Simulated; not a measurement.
# Al2W2O8, r2SCAN: a self-consistent calculation at fixed positions

Program: an electronic-structure code (development build), plane waves with its own PAW datasets. The cell is strained, with displaced atoms. It was generated, and needn't be a real material.

## Input

Lengths are in Å, energies in eV and positions fractional. Keys for the starting density, mixing and convergence are left out.

```yaml
crystal:
  lattice:
    - [4.688673, 2.889593, 0.060868]
    - [4.626874, -2.791354, -0.010573]
    - [0.161219, -0.054854, -4.66019]
  atoms:
    - { symbol: Al, position: [0.263476, 0.269909, 0.527416] }
    - { symbol: Al, position: [0.702266, 0.759128, 0.462726] }
    - { symbol: W, position: [0.751782, 0.229727, 0.974601] }
    - { symbol: W, position: [0.234695, 0.747709, 0.999112] }
    - { symbol: O, position: [0.40197, 0.914662, 0.694748] }
    - { symbol: O, position: [0.083292, 0.58615, 0.313528] }
    - { symbol: O, position: [0.585738, 0.103669, 0.322013] }
    - { symbol: O, position: [0.916212, 0.385764, 0.702202] }
    - { symbol: O, position: [0.105456, 0.139967, 0.188787] }
    - { symbol: O, position: [0.878691, 0.900505, 0.763937] }
    - { symbol: O, position: [0.38927, 0.423877, 0.836835] }
    - { symbol: O, position: [0.631916, 0.5795, 0.213456] }
kpoints:
  mp_grid: { grid: [4, 4, 4], shift: [0.5, 0.0, 0.0] }
magnetization:
  spin_polarized: false
scf:
  occupations: { method: gaussian, width: 0.0156 }
  lower_state_search: "off"
hamiltonian:
  pseudopotentials: { kind: paw }
  xc: r2scan
basis:
  ecutwfc: 500
```

## Result

- Free energy: -26431.9839 eV per cell, -2202.6653 eV per atom (its zero depends on the PAW datasets)
- Energy extrapolated to zero smearing: -26431.9839 eV per cell
- Valence electrons: 82
- k-points at the start of the run: 32
- Spin: not polarised

Electrons near each atom are the smooth valence density's integral over a sphere (radii in Å: Al 1.40, W 1.40, O 0.95). The spheres may overlap, only waves up to 11 Å⁻¹ are summed, and the values aren't ionic charges.

| Atom | Electrons |
|---|---|
| Al 1 | 3.82 |
| Al 2 | 4.19 |
| W 3 | 13.17 |
| W 4 | 13.04 |
| O 5 | 5.86 |
| O 6 | 5.83 |
| O 7 | 5.89 |
| O 8 | 5.82 |
| O 9 | 5.71 |
| O 10 | 5.82 |
| O 11 | 6.07 |
| O 12 | 5.86 |

Long-wave Fourier components of the smooth valence density, as the integral over the cell of the density times exp(-iG·r), in electrons:

| h k l | d, Å | Re | Im |
|---|---|---|---|
| 1 0 0 | 4.897 | 1.33 | 0.62 |
| 0 1 0 | 4.801 | -0.27 | -2.05 |
| 0 0 1 | 4.660 | 16.1 | 1.54 |
| 1 1 0 | 4.655 | 13.4 | 1.43 |
| 0 1 1 | 3.406 | -1.41 | 1.29 |
| 1 0 -1 | 3.385 | 1.18 | -1.78 |
| 1 0 1 | 3.366 | -0.04 | -1.34 |
| 1 1 1 | 3.343 | 19.7 | 3.82 |
| 0 1 -1 | 3.285 | -0.87 | -3.55 |
| 1 1 -1 | 3.246 | 21.7 | -2.07 |
| 1 -1 0 | 2.839 | -13.2 | 1.51 |
| 2 1 0 | 2.749 | -0.74 | -0.15 |
| 1 2 0 | 2.698 | -2.72 | 0.66 |
| 1 -1 -1 | 2.452 | 1.82 | 2.04 |

This state isn't known to be the ground state.
